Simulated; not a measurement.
# SH2, r2SCAN: a self-consistent calculation at fixed positions

Program: an electronic-structure code (development build), plane waves with its own PAW datasets. The system is an isolated atom, molecule or cluster in a periodic box.

## Input

Lengths are in Å, energies in eV and positions fractional. Keys for the starting density, mixing and convergence are left out.

```yaml
crystal:
  lattice:
    - [13.20715, 0.0, 0.0]
    - [0.0, 12.362393, 0.0]
    - [0.0, 0.0, 12.134282]
  atoms:
    - { symbol: S, position: [0.482456237, 0.536787339, 0.532039019] }
    - { symbol: H, position: [0.570053308, 0.540673855, 0.472762747] }
    - { symbol: H, position: [0.429946692, 0.459326145, 0.467960981] }
kpoints:
  mp_grid: { grid: [1, 1, 1], shift: [0.0, 0.0, 0.0] }
magnetization:
  spin_polarized: false
scf:
  occupations: { method: fermi_dirac, width: 0.0358 }
  lower_state_search: "off"
hamiltonian:
  pseudopotentials: { kind: paw }
  xc: r2scan
basis:
  ecutwfc: 500
```

## Result

- Free energy: -937.8823 eV per cell, -312.6274 eV per atom (its zero depends on the PAW datasets)
- Energy extrapolated to zero smearing: -937.8823 eV per cell
- Valence electrons: 8
- k-points at the start of the run: 1
- Spin: not polarised

Electrons near each atom are the smooth valence density's integral over a sphere (radii in Å: S 1.32, H 0.66). The spheres may overlap, only waves up to 11 Å⁻¹ are summed, and the values aren't ionic charges.

| Atom | Electrons |
|---|---|
| S 1 | 5.54 |
| H 2 | 0.74 |
| H 3 | 0.69 |

Long-wave Fourier components of the smooth valence density, as its integral over the cell times exp(-iG·r), in electrons:

| h k l | d, Å | Re | Im |
|---|---|---|---|
| 1 0 0 | 13.207 | -7.50 | -0.66 |
| 0 1 0 | 12.362 | -7.41 | 1.35 |
| 0 0 1 | 12.134 | -7.46 | 0.86 |
| 1 1 0 | 9.025 | 6.96 | -0.68 |
| 1 -1 0 | 9.025 | 6.94 | 1.88 |
| 1 0 1 | 8.935 | 7.09 | -0.23 |
| 1 0 -1 | 8.935 | 6.90 | 1.45 |
| 0 1 1 | 8.660 | 6.70 | -2.05 |
| 0 1 -1 | 8.660 | 7.13 | -0.47 |
| 1 1 1 | 7.242 | -6.37 | 1.47 |
| 1 1 -1 | 7.242 | -6.61 | -0.19 |
| 1 -1 1 | 7.242 | -6.77 | -1.03 |
| 1 -1 -1 | 7.242 | -6.19 | -2.47 |
| 2 0 0 | 6.604 | 6.17 | 1.14 |

This state isn't known to be the ground state.
